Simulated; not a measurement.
# F12Tl2Cs6, PBE: a self-consistent calculation at fixed positions

Program: an electronic-structure code (development build), plane waves with its own PAW datasets. The cell is disordered. It was generated, and needn't be a real material.

## Input

Lengths are in Å, energies in eV and positions fractional. Keys for the starting density, mixing and convergence are left out.

```yaml
crystal:
  lattice:
    - [6.597233, 2.053435, -0.047616]
    - [-0.907283, 8.68839, -1.012277]
    - [0.24355, 0.716261, 7.978086]
  atoms:
    - { symbol: F, position: [0.693229, 0.56398, 0.605856] }
    - { symbol: F, position: [0.479304, 0.652706, 0.791115] }
    - { symbol: F, position: [0.14374, 0.567253, 0.526232] }
    - { symbol: F, position: [0.05423, 0.411678, 0.293692] }
    - { symbol: F, position: [0.342875, 0.865057, 0.358969] }
    - { symbol: F, position: [0.750771, 0.210701, 0.715432] }
    - { symbol: F, position: [0.20248, 0.737779, 0.604209] }
    - { symbol: F, position: [0.94501, 0.46728, 0.499983] }
    - { symbol: Tl, position: [0.324463, 0.164446, 0.508471] }
    - { symbol: Tl, position: [0.486573, 0.399548, 0.652002] }
    - { symbol: F, position: [0.852878, 0.106004, 0.952865] }
    - { symbol: F, position: [0.321696, 0.947232, 0.652441] }
    - { symbol: F, position: [0.654371, 0.496145, 0.934668] }
    - { symbol: F, position: [0.803926, 0.33178, 0.548065] }
    - { symbol: Cs, position: [0.922447, 0.025279, 0.406831] }
    - { symbol: Cs, position: [0.288218, 0.911381, 0.007847] }
    - { symbol: Cs, position: [0.710942, 0.65564, 0.266369] }
    - { symbol: Cs, position: [0.057512, 0.344397, 0.851786] }
    - { symbol: Cs, position: [0.512448, 0.277184, 0.143507] }
    - { symbol: Cs, position: [0.828832, 0.791251, 0.804987] }
kpoints:
  mp_grid: { grid: [3, 2, 3], shift: [0.0, 0.0, 0.5] }
magnetization:
  spin_polarized: false
scf:
  occupations: { method: fermi_dirac, width: 0.0735 }
  lower_state_search: "off"
hamiltonian:
  pseudopotentials: { kind: paw }
  xc: pbe
basis:
  ecutwfc: 420
```

## Result

- Free energy: -66606.2824 eV per cell, -3330.3141 eV per atom (its zero depends on the PAW datasets)
- Energy extrapolated to zero smearing: -66606.1726 eV per cell
- Valence electrons: 164
- k-points at the start of the run: 10
- Spin: not polarised

Electrons near each atom are the smooth valence density's integral over a sphere (radii in Å: F 0.96, Tl 1.40, Cs 1.40). The spheres may overlap, only waves up to 11 Å⁻¹ are summed, and the values aren't ionic charges.

| Atom | Electrons |
|---|---|
| F 1 | 6.64 |
| F 2 | 6.60 |
| F 3 | 6.53 |
| F 4 | 6.61 |
| F 5 | 6.64 |
| F 6 | 6.64 |
| F 7 | 6.52 |
| F 8 | 6.55 |
| Tl 9 | 11.28 |
| Tl 10 | 11.32 |
| F 11 | 6.64 |
| F 12 | 6.62 |
| F 13 | 6.64 |
| F 14 | 6.65 |
| Cs 15 | 6.69 |
| Cs 16 | 6.69 |
| Cs 17 | 6.70 |
| Cs 18 | 6.70 |
| Cs 19 | 6.69 |
| Cs 20 | 6.69 |

Long-wave Fourier components of the smooth valence density, as its integral over the cell times exp(-iG·r), in electrons:

| h k l | d, Å | Re | Im |
|---|---|---|---|
| 0 1 0 | 8.617 | -19.0 | -11.0 |
| 0 0 1 | 7.998 | -34.1 | 28.8 |
| 1 0 0 | 6.765 | -5.01 | 2.45 |
| 0 1 -1 | 5.982 | 10.5 | 13.0 |
| 1 1 0 | 5.920 | 11.8 | -23.8 |
| 0 1 1 | 5.749 | 11.7 | -6.08 |
| 1 0 1 | 5.313 | -11.9 | 5.92 |
| 1 0 -1 | 5.029 | 1.42 | 24.4 |
| 1 -1 0 | 4.874 | -10.9 | -14.4 |
| 1 1 1 | 4.807 | 10.1 | 21.5 |
| 1 1 -1 | 4.710 | 7.74 | -18.6 |
| 0 2 0 | 4.308 | 4.20 | 6.68 |
| 1 -1 1 | 4.283 | 17.8 | 14.9 |
| 1 -1 -1 | 4.051 | 14.1 | 9.05 |

This state isn't known to be the ground state.
